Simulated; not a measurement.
# As6NiSn, ωPBEh: a self-consistent calculation at fixed positions

Program: an electronic-structure code (development build), plane waves with its own PAW datasets. The cell is a known structure type with other elements put in, then strained and with its atoms displaced. It was generated, and needn't be a real material.

## Input

Lengths are in Å, energies in eV and positions fractional. Keys for the starting density, mixing and convergence are left out.

```yaml
crystal:
  lattice:
    - [6.069726, -0.004692, 0.001707]
    - [-3.038926, 5.301909, -0.01604]
    - [0.00423, -3.548667, 5.417893]
  atoms:
    - { symbol: As, position: [0.43455, 0.237629, 0.25286] }
    - { symbol: As, position: [0.988207, 0.408624, 0.236393] }
    - { symbol: As, position: [0.806863, 0.834636, 0.243243] }
    - { symbol: As, position: [0.58534, 0.783064, 0.772752] }
    - { symbol: As, position: [0.96372, 0.571259, 0.741248] }
    - { symbol: As, position: [0.226025, 0.192644, 0.779058] }
    - { symbol: Ni, position: [0.512432, 0.002153, 0.520961] }
    - { symbol: Sn, position: [0.004518, 0.995861, 0.001584] }
kpoints:
  mp_grid: { grid: [2, 3, 2], shift: [0, 0, 0] }
magnetization:
  spin_polarized: false
scf:
  occupations: { method: fermi_dirac, width: 0.0775 }
hamiltonian:
  pseudopotentials: { kind: paw }
  xc: wpbeh
basis:
  ecutwfc: 420
```

## Result

The hybrid ran on the mesh above. Its free energy and density were then corrected to a 4×4×4 mesh, by adding the change that a PBE run showed between the two meshes.

- Free energy: -40993.6072 eV per cell, -5124.2009 eV per atom (its zero depends on the PAW datasets)
- Valence electrons: 122
- k-points at the start of the run: 8
- Spin: not polarised

Electrons near each atom are the smooth valence density's integral over a sphere (radii in Å: As 1.40, Ni 1.38, Sn 1.40). The spheres may overlap, only waves up to 11 Å⁻¹ are summed, and the values aren't ionic charges.

| Atom | Electrons |
|---|---|
| As 1 | 13.88 |
| As 2 | 13.94 |
| As 3 | 13.97 |
| As 4 | 13.96 |
| As 5 | 14.06 |
| As 6 | 13.92 |
| Ni 7 | 17.20 |
| Sn 8 | 13.59 |

Long-wave Fourier components of the smooth valence density, as its integral over the cell times exp(-iG·r), in electrons:

| h k l | d, Å | Re | Im |
|---|---|---|---|
| 0 0 1 | 5.408 | 0.16 | 1.74 |
| 0 1 -1 | 5.046 | 10.9 | -0.84 |
| 1 -1 0 | 5.008 | 7.09 | -1.84 |
| 1 0 0 | 5.003 | 3.81 | 5.50 |
| 1 -1 1 | 4.426 | 23.7 | -0.56 |
| 0 1 0 | 4.425 | 18.9 | -2.39 |
| 1 0 -1 | 4.420 | 15.4 | 1.74 |
| 0 1 -2 | 3.230 | 27.4 | 1.72 |
| 1 -1 -1 | 3.209 | 29.1 | 1.96 |
| 1 0 1 | 3.209 | 30.8 | -5.58 |
| 1 -2 1 | 3.055 | -5.73 | -4.95 |
| 1 1 -1 | 3.051 | -1.58 | 4.34 |
| 2 -1 0 | 3.035 | -6.84 | -5.65 |
| 1 -1 2 | 2.767 | -14.5 | 11.4 |

This state isn't known to be the ground state.
